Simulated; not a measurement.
# Mn2Sb2S4Cr2, PBE +U: a self-consistent calculation at fixed positions

Program: an electronic-structure code (development build), plane waves with its own PAW datasets. The cell is a known structure type with other elements put in, at an estimated volume. It was generated, and needn't be a real material.

## Input

Lengths are in Å, energies in eV and positions fractional. Keys for the starting density, mixing and convergence are left out.

```yaml
crystal:
  lattice:
    - [0.0, 3.602238, 0.0]
    - [5.925465, -1.801119, 0.0]
    - [0.156478, 0.0, -8.964707]
  atoms:
    - { symbol: Mn, position: [0.0, 0.0, 0.5] }
    - { symbol: Sb, position: [0.291, 0.582, 0.8094] }
    - { symbol: Sb, position: [0.709, 0.418, 0.1906] }
    - { symbol: S, position: [0.924, 0.848, 0.757] }
    - { symbol: S, position: [0.076, 0.152, 0.243] }
    - { symbol: Cr, position: [0.366, 0.732, 0.4299] }
    - { symbol: Cr, position: [0.634, 0.268, 0.5701] }
    - { symbol: S, position: [0.36, 0.72, 0.04884] }
    - { symbol: S, position: [0.64, 0.28, 0.95116] }
    - { symbol: Mn, position: [0.0, 0.0, 0.0] }
kpoints:
  mp_grid: { grid: [5, 3, 2], shift: [0.0, 0.5, 0.0] }
magnetization:
  spin_polarized: false
scf:
  occupations: { method: fermi_dirac, width: 0.0139 }
  lower_state_search: "off"
hamiltonian:
  pseudopotentials: { kind: paw }
  xc: pbe
  hubbard:
    projectors: all-electron-ortho-atomic
    sites:
      - { species: Cr, l: d, u: 7.73, j: 0.57 }
      - { species: Mn, l: d, u: 4.19, j: 0.71 }
basis:
  ecutwfc: 420
```

## Result

- Free energy: -31106.5456 eV per cell, -3110.6546 eV per atom (its zero depends on the PAW datasets)
- Energy extrapolated to zero smearing: -31106.5456 eV per cell
- Valence electrons: 112
- k-points at the start of the run: 16
- Spin: not polarised

Electrons near each atom are the smooth valence density's integral over a sphere (radii in Å: Mn 1.40, Sb 1.40, S 1.32, Cr 1.40). The spheres may overlap, only waves up to 11 Å⁻¹ are summed, and the values aren't ionic charges.

| Atom | Electrons |
|---|---|
| Mn 1 | 14.70 |
| Sb 2 | 13.28 |
| Sb 3 | 13.28 |
| S 4 | 5.53 |
| S 5 | 5.53 |
| Cr 6 | 12.74 |
| Cr 7 | 12.74 |
| S 8 | 5.53 |
| S 9 | 5.53 |
| Mn 10 | 14.62 |

Eigenvalues of the Hubbard occupation matrices (for one spin):

- Mn 1 3d: 0.25 0.39 0.70 0.87 0.88
- Cr 6 3d: 0.05 0.05 0.16 0.97 0.99
- Cr 7 3d: 0.05 0.05 0.16 0.97 0.99
- Mn 10 3d: 0.14 0.18 0.87 0.90 0.95

Long-wave Fourier components of the smooth valence density, as its integral over the cell times exp(-iG·r), in electrons:

| h k l | d, Å | Re | Im |
|---|---|---|---|
| 0 0 1 | 8.965 | -2.80 | 0.00 |
| 0 1 0 | 5.925 | 6.10 | 0.00 |
| 0 1 1 | 4.983 | -12.2 | 0.00 |
| 0 1 -1 | 4.904 | -1.02 | 0.00 |
| 0 0 2 | 4.482 | 21.5 | 0.00 |
| 0 1 2 | 3.605 | 10.7 | 0.00 |
| 0 1 -2 | 3.545 | 48.4 | 0.00 |
| 1 0 0 | 3.446 | 5.95 | 0.00 |
| 1 -1 0 | 3.446 | 5.94 | 0.00 |
| 1 0 1 | 3.222 | 13.4 | 0.00 |
| 1 -1 -1 | 3.222 | 13.4 | 0.00 |
| 1 0 -1 | 3.212 | -0.17 | 0.00 |
| 1 -1 1 | 3.212 | -0.17 | 0.00 |
| 0 0 3 | 2.988 | -17.9 | 0.00 |

This state isn't known to be the ground state.
